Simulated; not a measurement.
# Si4Re4La2, PBE: a self-consistent calculation at fixed positions

Program: an electronic-structure code (development build), plane waves with its own PAW datasets. The cell is strained, with displaced atoms. It was generated, and needn't be a real material.

## Input

Lengths are in Å, energies in eV and positions fractional. Keys for the starting density, mixing and convergence are left out.

```yaml
crystal:
  lattice:
    - [-0.025899, 4.161083, 0.030841]
    - [4.207191, -0.026466, 0.002596]
    - [2.084199, 1.989044, -10.414074]
  atoms:
    - { symbol: Si, position: [0.576592, 0.411133, 0.282558] }
    - { symbol: Si, position: [0.36208, 0.627647, 0.714544] }
    - { symbol: Re, position: [0.946176, 0.729129, 0.581121] }
    - { symbol: Re, position: [0.016954, 0.252965, 0.422471] }
    - { symbol: Re, position: [0.394623, 0.20534, 0.579592] }
    - { symbol: Re, position: [0.562181, 0.825286, 0.40478] }
    - { symbol: La, position: [0.163905, 0.910959, 0.169491] }
    - { symbol: La, position: [0.870399, 0.099521, 0.809253] }
    - { symbol: Si, position: [0.705128, 0.468293, 0.08498] }
    - { symbol: Si, position: [0.285812, 0.470715, 0.948273] }
kpoints:
  mp_grid: { grid: [5, 4, 2], shift: [0.0, 0.0, 0.0] }
magnetization:
  spin_polarized: false
scf:
  occupations: { method: fermi_dirac }
  lower_state_search: "off"
hamiltonian:
  pseudopotentials: { kind: paw }
  xc: pbe
basis:
  ecutwfc: 420
```

## Result

- Free energy: -58518.3263 eV per cell, -5851.8326 eV per atom (its zero depends on the PAW datasets)
- Energy extrapolated to zero smearing: -58518.2459 eV per cell
- Valence electrons: 98
- k-points at the start of the run: 22
- Spin: not polarised

Electrons near each atom are the smooth valence density's integral over a sphere (radii in Å: Si 1.40, Re 1.40, La 1.40). The spheres may overlap, only waves up to 11 Å⁻¹ are summed, and the values aren't ionic charges.

| Atom | Electrons |
|---|---|
| Si 1 | 4.18 |
| Si 2 | 3.89 |
| Re 3 | 13.89 |
| Re 4 | 13.91 |
| Re 5 | 13.91 |
| Re 6 | 13.86 |
| La 7 | 8.37 |
| La 8 | 8.35 |
| Si 9 | 3.65 |
| Si 10 | 3.38 |

Long-wave Fourier components of the smooth valence density, as its integral over the cell times exp(-iG·r), in electrons:

| h k l | d, Å | Re | Im |
|---|---|---|---|
| 0 0 1 | 10.430 | -35.7 | -1.05 |
| 0 0 2 | 5.215 | 13.0 | -1.38 |
| 0 1 0 | 4.125 | 9.46 | -1.56 |
| 0 1 1 | 4.123 | 0.01 | -0.35 |
| 1 0 0 | 4.092 | 5.63 | -1.56 |
| 1 0 1 | 4.069 | -1.28 | 2.65 |
| 0 1 -1 | 3.602 | -6.82 | 1.89 |
| 0 1 2 | 3.597 | 2.64 | 0.11 |
| 1 0 -1 | 3.594 | 1.17 | -3.49 |
| 1 0 2 | 3.547 | -9.14 | -2.80 |
| 0 0 3 | 3.477 | -6.77 | -1.92 |
| 1 -1 0 | 2.977 | 6.29 | 0.66 |
| 1 0 -2 | 2.968 | 8.37 | 0.28 |
| 0 1 -2 | 2.964 | -5.97 | -3.74 |

This state isn't known to be the ground state.
